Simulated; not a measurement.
# Na2Ta2F8, PBE: a self-consistent calculation at fixed positions

Program: an electronic-structure code (development build), plane waves with its own PAW datasets. The cell is a known structure type with other elements put in, at an estimated volume. It was generated, and needn't be a real material.

## Input

Lengths are in Å, energies in eV and positions fractional. Keys for the starting density, mixing and convergence are left out.

```yaml
crystal:
  lattice:
    - [5.866955, 0.0, 0.0]
    - [0.0, 5.003686, 0.0]
    - [-1.823615, 0.0, 5.589257]
  atoms:
    - { symbol: Na, position: [0.5, 0.5, 0.0] }
    - { symbol: Na, position: [0.5, 0.0, 0.5] }
    - { symbol: Ta, position: [0.0, 0.5, 0.5] }
    - { symbol: Ta, position: [0.0, 0.0, 0.0] }
    - { symbol: F, position: [0.8757, 0.7633, 0.6655] }
    - { symbol: F, position: [0.1243, 0.2633, 0.8345] }
    - { symbol: F, position: [0.1243, 0.2367, 0.3345] }
    - { symbol: F, position: [0.8757, 0.7367, 0.1655] }
    - { symbol: F, position: [0.3014, 0.6529, 0.6101] }
    - { symbol: F, position: [0.6986, 0.1529, 0.8899] }
    - { symbol: F, position: [0.6986, 0.3471, 0.3899] }
    - { symbol: F, position: [0.3014, 0.8471, 0.1101] }
kpoints:
  mp_grid: { grid: [3, 4, 3], shift: [0.0, 0.0, 0.0] }
magnetization:
  spin_polarized: false
scf:
  occupations: { method: fermi_dirac }
  lower_state_search: "off"
hamiltonian:
  pseudopotentials: { kind: paw }
  xc: pbe
basis:
  ecutwfc: 420
```

## Result

- Free energy: -29309.1354 eV per cell, -2442.4279 eV per atom (its zero depends on the PAW datasets)
- Energy extrapolated to zero smearing: -29308.9630 eV per cell
- Valence electrons: 100
- k-points at the start of the run: 15
- Spin: not polarised

Electrons near each atom are the smooth valence density's integral over a sphere (radii in Å: Na 1.40, Ta 1.40, F 0.96). The spheres may overlap, only waves up to 11 Å⁻¹ are summed, and the values aren't ionic charges.

| Atom | Electrons |
|---|---|
| Na 1 | 8.34 |
| Na 2 | 8.34 |
| Ta 3 | 12.29 |
| Ta 4 | 12.29 |
| F 5 | 6.80 |
| F 6 | 6.80 |
| F 7 | 6.80 |
| F 8 | 6.80 |
| F 9 | 6.82 |
| F 10 | 6.82 |
| F 11 | 6.82 |
| F 12 | 6.82 |

Long-wave Fourier components of the smooth valence density, as its integral over the cell times exp(-iG·r), in electrons:

| h k l | d, Å | Re | Im |
|---|---|---|---|
| 1 0 0 | 5.578 | 14.9 | 0.00 |
| 0 1 1 | 3.728 | 11.3 | 0.00 |
| 0 1 -1 | 3.728 | 11.3 | 0.00 |
| 1 1 0 | 3.725 | 1.89 | 0.00 |
| 1 -1 0 | 3.725 | -1.89 | 0.00 |
| 1 1 -1 | 3.446 | 34.2 | 0.00 |
| 1 -1 -1 | 3.446 | 34.2 | 0.00 |
| 1 0 -2 | 2.882 | -2.35 | 0.00 |
| 1 1 1 | 2.840 | 13.3 | 0.00 |
| 1 -1 1 | 2.840 | 13.3 | 0.00 |
| 0 0 2 | 2.795 | 18.8 | 0.00 |
| 2 0 0 | 2.789 | 8.50 | 0.00 |
| 0 2 0 | 2.502 | -3.25 | 0.00 |
| 1 1 -2 | 2.497 | 2.55 | 0.00 |

This state isn't known to be the ground state.
